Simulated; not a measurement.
# Co3B2Sc, r2SCAN: a self-consistent calculation at fixed positions

Program: an electronic-structure code (development build), plane waves with its own PAW datasets. The cell is a crystal's, with a point defect. It was generated, and needn't be a real material.

## Input

Lengths are in Å, energies in eV and positions fractional. Keys for the starting density, mixing and convergence are left out.

```yaml
crystal:
  lattice:
    - [4.996565, -0.014872, 0.001176]
    - [-2.511162, 4.330722, 0.018207]
    - [0.000724, 0.013372, 3.110154]
  atoms:
    - { symbol: Co, position: [0.004923, 0.024114, 0.978491] }
    - { symbol: B, position: [0.306284, 0.610399, 0.979198] }
    - { symbol: B, position: [0.684953, 0.328556, 0.974664] }
    - { symbol: Co, position: [0.498132, 0.0179, 0.501013] }
    - { symbol: Co, position: [0.513441, 0.508298, 0.500262] }
    - { symbol: Sc, position: [0.960603, 0.469282, 0.492133] }
kpoints:
  mp_grid: { grid: [4, 4, 6], shift: [0.0, 0.0, 0.0] }
magnetization:
  spin_polarized: false
scf:
  occupations: { method: fermi_dirac, width: 0.1189 }
  lower_state_search: "off"
hamiltonian:
  pseudopotentials: { kind: paw }
  xc: r2scan
basis:
  ecutwfc: 500
```

## Result

- Free energy: -17842.8043 eV per cell, -2973.8007 eV per atom (its zero depends on the PAW datasets)
- Energy extrapolated to zero smearing: -17842.6413 eV per cell
- Valence electrons: 68
- k-points at the start of the run: 52
- Spin: not polarised

Electrons near each atom are the smooth valence density's integral over a sphere (radii in Å: Co 1.39, B 1.15, Sc 1.40). The spheres may overlap, only waves up to 11 Å⁻¹ are summed, and the values aren't ionic charges.

| Atom | Electrons |
|---|---|
| Co 1 | 16.17 |
| B 2 | 2.89 |
| B 3 | 3.24 |
| Co 4 | 17.08 |
| Co 5 | 17.20 |
| Sc 6 | 10.86 |

Long-wave Fourier components of the smooth valence density, as its integral over the cell times exp(-iG·r), in electrons:

| h k l | d, Å | Re | Im |
|---|---|---|---|
| 1 -1 0 | 4.337 | 4.30 | -0.65 |
| 0 1 0 | 4.323 | 3.59 | -5.23 |
| 1 0 0 | 4.315 | -8.07 | 2.63 |
| 0 0 1 | 3.110 | -16.7 | 1.97 |
| 0 1 1 | 2.535 | 15.6 | 1.46 |
| 1 -1 -1 | 2.532 | 15.8 | 1.99 |
| 1 0 1 | 2.529 | 28.2 | -1.46 |
| 1 -1 1 | 2.523 | 15.4 | 5.18 |
| 1 0 -1 | 2.517 | 28.0 | -3.56 |
| 0 1 -1 | 2.514 | 15.0 | -1.85 |
| 1 -2 0 | 2.503 | -4.12 | -1.33 |
| 2 -1 0 | 2.498 | 8.06 | 1.95 |
| 1 1 0 | 2.490 | 8.01 | -4.30 |
| 2 -2 0 | 2.169 | 34.0 | 5.13 |

This state isn't known to be the ground state.
